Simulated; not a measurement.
# Cs2Sm2Cd2Te6, LDA: a self-consistent calculation at fixed positions

Program: an electronic-structure code (development build), plane waves with its own PAW datasets. The cell is strained, with displaced atoms. It was generated, and needn't be a real material.

## Input

Lengths are in Å, energies in eV and positions fractional. Keys for the starting density, mixing and convergence are left out.

```yaml
crystal:
  lattice:
    - [4.360836, 0.007382, 0.008302]
    - [2.166778, -8.108204, -0.045716]
    - [-0.021718, -0.070596, -11.505421]
  atoms:
    - { symbol: Cs, position: [0.217386, 0.516491, 0.246303] }
    - { symbol: Cs, position: [0.759183, 0.497809, 0.755747] }
    - { symbol: Sm, position: [0.493083, 0.999657, 0.494085] }
    - { symbol: Sm, position: [0.511366, 0.989326, 0.992687] }
    - { symbol: Cd, position: [0.959964, 0.086653, 0.24202] }
    - { symbol: Cd, position: [0.035766, 0.930576, 0.757429] }
    - { symbol: Te, position: [0.60487, 0.877297, 0.246162] }
    - { symbol: Te, position: [0.418244, 0.128526, 0.752174] }
    - { symbol: Te, position: [0.883857, 0.255931, 0.449958] }
    - { symbol: Te, position: [0.111645, 0.752125, 0.952162] }
    - { symbol: Te, position: [0.114456, 0.76281, 0.54558] }
    - { symbol: Te, position: [0.847476, 0.26453, 0.041189] }
kpoints:
  mp_grid: { grid: [4, 3, 2], shift: [0.0, 0.5, 0.5] }
magnetization:
  spin_polarized: false
scf:
  occupations: { method: fermi_dirac }
  lower_state_search: "off"
hamiltonian:
  pseudopotentials: { kind: paw }
  xc: lda
basis:
  ecutwfc: 420
```

## Result

- Free energy: -84309.5038 eV per cell, -7025.7920 eV per atom (its zero depends on the PAW datasets)
- Energy extrapolated to zero smearing: -84308.6696 eV per cell
- Valence electrons: 186
- k-points at the start of the run: 12
- Spin: not polarised

Electrons near each atom are the smooth valence density's integral over a sphere (radii in Å: Cs 1.40, Sm 1.40, Cd 1.40, Te 1.40). The spheres may overlap, only waves up to 11 Å⁻¹ are summed, and the values aren't ionic charges.

| Atom | Electrons |
|---|---|
| Cs 1 | 6.68 |
| Cs 2 | 6.68 |
| Sm 3 | 13.77 |
| Sm 4 | 13.78 |
| Cd 5 | 18.89 |
| Cd 6 | 18.94 |
| Te 7 | 14.29 |
| Te 8 | 14.29 |
| Te 9 | 14.20 |
| Te 10 | 14.28 |
| Te 11 | 14.23 |
| Te 12 | 14.19 |

Long-wave Fourier components of the smooth valence density, as the integral over the cell of the density times exp(-iG·r), in electrons:

| h k l | d, Å | Re | Im |
|---|---|---|---|
| 0 0 1 | 11.505 | 3.11 | 0.33 |
| 0 1 0 | 8.111 | 67.0 | -0.51 |
| 0 1 1 | 6.668 | -12.6 | 2.20 |
| 0 1 -1 | 6.591 | 12.2 | -0.86 |
| 0 0 2 | 5.752 | -3.31 | 3.53 |
| 0 1 2 | 4.720 | -12.6 | 3.57 |
| 0 1 -2 | 4.665 | -12.7 | 0.61 |
| 1 0 0 | 4.215 | 24.1 | 4.46 |
| 1 1 0 | 4.208 | 17.7 | 0.81 |
| 0 2 0 | 4.056 | 1.99 | 4.00 |
| 1 0 -1 | 3.966 | -20.7 | 4.34 |
| 1 1 -1 | 3.952 | 14.6 | 1.32 |
| 1 1 1 | 3.951 | -11.0 | 3.23 |
| 1 0 1 | 3.949 | 19.6 | 2.55 |

This state isn't known to be the ground state. Spin polarisation was switched off, and a magnetic state may lie much lower.
